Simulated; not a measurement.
# Li2Be2B2O6, revPBE: a self-consistent calculation at fixed positions

Program: an electronic-structure code (development build), plane waves with its own PAW datasets. The cell is strained, with displaced atoms. It was generated, and needn't be a real material.

## Input

Lengths are in Å, energies in eV and positions fractional. Keys for the starting density, mixing and convergence are left out.

```yaml
crystal:
  lattice:
    - [4.641678, -0.006102, -0.003489]
    - [2.272677, 4.118178, -0.0036]
    - [1.820497, 1.494824, 5.441061]
  atoms:
    - { symbol: Li, position: [0.739698, 0.127907, 0.160642] }
    - { symbol: Li, position: [0.256233, 0.873206, 0.831922] }
    - { symbol: Be, position: [0.370719, 0.718517, 0.345531] }
    - { symbol: Be, position: [0.654062, 0.278309, 0.660033] }
    - { symbol: B, position: [0.074407, 0.401573, 0.27421] }
    - { symbol: B, position: [0.930662, 0.577616, 0.74111] }
    - { symbol: O, position: [0.12499, 0.679815, 0.2092] }
    - { symbol: O, position: [0.876639, 0.308478, 0.79203] }
    - { symbol: O, position: [0.331254, 0.095463, 0.262084] }
    - { symbol: O, position: [0.672909, 0.900199, 0.733626] }
    - { symbol: O, position: [0.247695, 0.580082, 0.657186] }
    - { symbol: O, position: [0.746407, 0.430301, 0.337406] }
kpoints:
  mp_grid: { grid: [5, 5, 4], shift: [0.0, 0.0, 0.5] }
magnetization:
  spin_polarized: false
scf:
  occupations: { method: cold, width: 0.0129 }
  lower_state_search: "off"
hamiltonian:
  pseudopotentials: { kind: paw }
  xc: revpbe
basis:
  ecutwfc: 420
```

## Result

- Free energy: -4337.6425 eV per cell, -361.4702 eV per atom (its zero depends on the PAW datasets)
- Energy extrapolated to zero smearing: -4337.6425 eV per cell
- Valence electrons: 52
- k-points at the start of the run: 50
- Spin: not polarised

Electrons near each atom are the smooth valence density's integral over a sphere (radii in Å: Li 1.40, Be 1.31, B 1.15, O 0.95). The spheres may overlap, only waves up to 11 Å⁻¹ are summed, and the values aren't ionic charges.

| Atom | Electrons |
|---|---|
| Li 1 | 3.54 |
| Li 2 | 3.56 |
| Be 3 | 4.28 |
| Be 4 | 4.15 |
| B 5 | 5.46 |
| B 6 | 5.38 |
| O 7 | 5.98 |
| O 8 | 6.04 |
| O 9 | 5.97 |
| O 10 | 5.92 |
| O 11 | 5.96 |
| O 12 | 5.98 |

Long-wave Fourier components of the smooth valence density, as its integral over the cell times exp(-iG·r), in electrons:

| h k l | d, Å | Re | Im |
|---|---|---|---|
| 0 0 1 | 5.443 | -3.48 | -0.05 |
| 1 0 0 | 4.016 | 3.99 | 0.04 |
| 0 1 0 | 3.974 | -4.82 | 0.12 |
| 1 1 1 | 3.838 | -0.98 | 0.46 |
| 0 1 1 | 3.712 | 1.37 | 0.04 |
| 1 1 0 | 3.700 | 0.38 | -0.12 |
| 1 0 1 | 3.507 | -3.42 | 0.57 |
| 1 0 -1 | 3.013 | 7.04 | -0.25 |
| 0 1 -1 | 2.868 | 7.54 | -0.70 |
| 1 1 2 | 2.771 | 18.2 | 0.36 |
| 0 0 2 | 2.722 | -23.5 | -0.17 |
| 1 1 -1 | 2.620 | 1.12 | -0.39 |
| 0 1 2 | 2.587 | 5.09 | -0.18 |
| 1 0 2 | 2.439 | -7.46 | 0.04 |

This state isn't known to be the ground state.
